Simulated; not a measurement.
# GdGe2O4I, PBE: a self-consistent calculation at fixed positions

Program: an electronic-structure code (development build), plane waves with its own PAW datasets. The cell is disordered. It was generated, and needn't be a real material.

## Input

Lengths are in Å, energies in eV and positions fractional. Keys for the starting density, mixing and convergence are left out.

```yaml
crystal:
  lattice:
    - [5.172223, -0.505909, -0.461611]
    - [0.487369, 5.539922, -0.030078]
    - [0.160051, 0.509378, 4.471863]
  atoms:
    - { symbol: Gd, position: [0.052593, 0.05136, 0.875513] }
    - { symbol: Ge, position: [0.60352, 0.228246, 0.219588] }
    - { symbol: Ge, position: [0.537188, 0.463405, 0.679084] }
    - { symbol: O, position: [0.322921, 0.950647, 0.407299] }
    - { symbol: O, position: [0.427056, 0.707507, 0.180018] }
    - { symbol: O, position: [0.148777, 0.570722, 0.812006] }
    - { symbol: O, position: [0.634432, 0.857326, 0.598046] }
    - { symbol: I, position: [0.056795, 0.474902, 0.31814] }
kpoints:
  mp_grid: { grid: [4, 3, 4], shift: [0.0, 0.0, 0.0] }
magnetization:
  spin_polarized: false
scf:
  occupations: { method: fermi_dirac }
  lower_state_search: "off"
hamiltonian:
  pseudopotentials: { kind: paw }
  xc: pbe
basis:
  ecutwfc: 420
```

## Result

- Free energy: -27688.2144 eV per cell, -3461.0268 eV per atom (its zero depends on the PAW datasets)
- Energy extrapolated to zero smearing: -27687.7325 eV per cell
- Valence electrons: 87
- k-points at the start of the run: 26
- Spin: not polarised

Electrons near each atom are the smooth valence density's integral over a sphere (radii in Å: Gd 1.40, Ge 1.40, O 0.95, I 1.40). The spheres may overlap, only waves up to 11 Å⁻¹ are summed, and the values aren't ionic charges.

| Atom | Electrons |
|---|---|
| Gd 1 | 15.72 |
| Ge 2 | 12.81 |
| Ge 3 | 12.71 |
| O 4 | 5.40 |
| O 5 | 5.38 |
| O 6 | 5.50 |
| O 7 | 5.39 |
| I 8 | 15.08 |

Long-wave Fourier components of the smooth valence density, as its integral over the cell times exp(-iG·r), in electrons:

| h k l | d, Å | Re | Im |
|---|---|---|---|
| 0 1 0 | 5.527 | -7.92 | -8.10 |
| 1 0 0 | 5.207 | -2.22 | -6.99 |
| 0 0 1 | 4.467 | -2.92 | -2.93 |
| 1 -1 0 | 3.794 | -3.85 | 1.90 |
| 1 1 0 | 3.786 | 10.8 | 0.14 |
| 0 1 1 | 3.678 | 2.85 | -0.23 |
| 1 0 -1 | 3.501 | 9.40 | -5.71 |
| 0 1 -1 | 3.301 | 14.3 | -7.83 |
| 1 0 1 | 3.290 | 9.85 | 0.46 |
| 1 -1 -1 | 3.083 | 6.73 | -29.1 |
| 1 1 1 | 2.931 | 16.7 | 13.2 |
| 1 1 -1 | 2.847 | 6.26 | -12.5 |
| 0 2 0 | 2.764 | 17.3 | -0.20 |
| 1 -1 1 | 2.733 | 4.84 | 27.3 |

This state isn't known to be the ground state.
